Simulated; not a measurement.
# Mn2Bi2, LDA with spin-orbit coupling: a self-consistent calculation at fixed positions

Program: an electronic-structure code (development build), plane waves with its own PAW datasets. The cell matches entry 9008899 of the Crystallography Open Database, at 0.991 times its volume per atom.

## Input

Lengths are in Å, energies in eV and positions fractional. Keys for the starting density, mixing and convergence are left out.

```yaml
crystal:
  lattice:
    - [4.28750558, 0.0, 0.0]
    - [-2.14375279, 3.71308952, 0.0]
    - [0.0, 0.0, 6.10221725]
  atoms:
    - { symbol: Mn, position: [0.0, 0.0, 0.0], spin: 4.5, spin_axis: [0.0, 0.0, 1.0] }
    - { symbol: Mn, position: [0.0, 0.0, 0.5], spin: 4.5, spin_axis: [0.0, 0.0, 1.0] }
    - { symbol: Bi, position: [0.33333, 0.66667, 0.25] }
    - { symbol: Bi, position: [0.66666, 0.33333, 0.75] }
kpoints:
  mp_grid: { grid: [5, 5, 3], shift: [0.0, 0.0, 0.0] }
magnetization:
  noncollinear: true
  spin_orbit: true
scf:
  occupations: { method: fermi_dirac, width: 0.0419 }
hamiltonian:
  pseudopotentials: { kind: paw_fr }
  xc: lda
basis:
  ecutwfc: 420
```

## Result

- Free energy: -31932.2590 eV per cell, -7983.0647 eV per atom (its zero depends on the PAW datasets)
- Energy extrapolated to zero smearing: -31932.2535 eV per cell
- Valence electrons: 60
- k-points at the start of the run: 10
- Spin: spinor wavefunctions
- Total spin moment of the cell: about (0.0, 0.0, 7.3) μB

Electrons near each atom are the smooth valence density's integral over a sphere (radii in Å: Mn 1.40, Bi 1.40). The spheres may overlap, only waves up to 11 Å⁻¹ are summed, and the values aren't ionic charges. The spin moments are the program's own, under a smooth weight round each atom that overlaps its neighbours', so an atom can show some of a neighbour's spin and they needn't add up to the total.

| Atom | Electrons | Spin moment (x, y, z), μB |
|---|---|---|
| Mn 1 | 14.08 | 0.00, 0.00, 3.37 |
| Mn 2 | 14.08 | 0.00, 0.00, 3.37 |
| Bi 3 | 12.97 | 0.00, 0.00, -0.05 |
| Bi 4 | 12.97 | 0.00, 0.00, -0.05 |

Long-wave Fourier components of the smooth valence density, as its integral over the cell times exp(-iG·r), in electrons:

| h k l | d, Å | Re | Im |
|---|---|---|---|
| 1 0 0 | 3.713 | 13.5 | 0.00 |
| 1 -1 0 | 3.713 | 13.5 | 0.00 |
| 0 1 0 | 3.713 | 13.5 | 0.00 |
| 1 0 1 | 3.172 | -14.5 | 0.00 |
| 1 0 -1 | 3.172 | 14.5 | 0.00 |
| 1 -1 1 | 3.172 | 14.5 | 0.00 |
| 1 -1 -1 | 3.172 | -14.5 | 0.00 |
| 0 1 1 | 3.172 | 14.5 | 0.00 |
| 0 1 -1 | 3.172 | -14.5 | 0.00 |
| 0 0 2 | 3.051 | 4.70 | 0.00 |
| 0 1 2 | 2.357 | 23.2 | 0.00 |
| 0 1 -2 | 2.357 | 23.2 | 0.00 |
| 1 0 2 | 2.357 | 23.2 | 0.00 |
| 1 0 -2 | 2.357 | 23.2 | 0.00 |

This state isn't known to be the ground state.
